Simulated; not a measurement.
# NaNbO3, a composed functional: a self-consistent calculation at fixed positions

Program: an electronic-structure code (development build), plane waves with its own PAW datasets. The cell matches entry 5910011 of the Crystallography Open Database, at 0.995 times its volume per atom.

## Input

Lengths are in Å, energies in eV and positions fractional. Keys for the starting density, mixing and convergence are left out.

```yaml
crystal:
  lattice:
    - [3.88297737, 0.0, 0.0]
    - [0.0, 3.88297737, 0.0]
    - [0.0, 0.0, 3.88297737]
  atoms:
    - { symbol: Na, position: [0.0, 0.0, 0.0] }
    - { symbol: Nb, position: [0.5, 0.5, 0.5] }
    - { symbol: O, position: [0.5, 0.5, 0.0] }
    - { symbol: O, position: [0.0, 0.5, 0.5] }
    - { symbol: O, position: [0.5, 0.0, 0.5] }
kpoints:
  mp_grid: { grid: [5, 5, 5], shift: [0.5, 0.5, 0.5] }
magnetization:
  spin_polarized: false
scf:
  occupations: { method: fermi_dirac }
  lower_state_search: "off"
hamiltonian:
  pseudopotentials: { kind: paw }
  xc: { exchange: r2scan, correlation: pbesol }
basis:
  ecutwfc: 500
```

## Result

- Free energy: -7776.8571 eV per cell, -1555.3714 eV per atom (its zero depends on the PAW datasets)
- Energy extrapolated to zero smearing: -7776.8571 eV per cell
- Valence electrons: 40
- k-points at the start of the run: 10
- Spin: not polarised

Electrons near each atom are the smooth valence density's integral over a sphere (radii in Å: Na 1.40, Nb 1.40, O 0.95). The spheres may overlap, only waves up to 11 Å⁻¹ are summed, and the values aren't ionic charges.

| Atom | Electrons |
|---|---|
| Na 1 | 8.22 |
| Nb 2 | 12.30 |
| O 3 | 5.87 |
| O 4 | 5.87 |
| O 5 | 5.87 |

Long-wave Fourier components of the smooth valence density, as its integral over the cell times exp(-iG·r), in electrons:

| h k l | d, Å | Re | Im |
|---|---|---|---|
| 0 0 1 | 3.883 | -6.15 | 0.00 |
| 0 1 0 | 3.883 | -6.15 | 0.00 |
| 1 0 0 | 3.883 | -6.15 | 0.00 |
| 0 1 1 | 2.746 | 8.05 | 0.00 |
| 0 1 -1 | 2.746 | 8.05 | 0.00 |
| 1 0 1 | 2.746 | 8.05 | 0.00 |
| 1 0 -1 | 2.746 | 8.05 | 0.00 |
| 1 1 0 | 2.746 | 8.05 | 0.00 |
| 1 -1 0 | 2.746 | 8.05 | 0.00 |
| 1 1 1 | 2.242 | 11.9 | 0.00 |
| 1 1 -1 | 2.242 | 11.9 | 0.00 |
| 1 -1 1 | 2.242 | 11.9 | 0.00 |
| 1 -1 -1 | 2.242 | 11.9 | 0.00 |
| 0 0 2 | 1.942 | 17.6 | 0.00 |

This state isn't known to be the ground state.
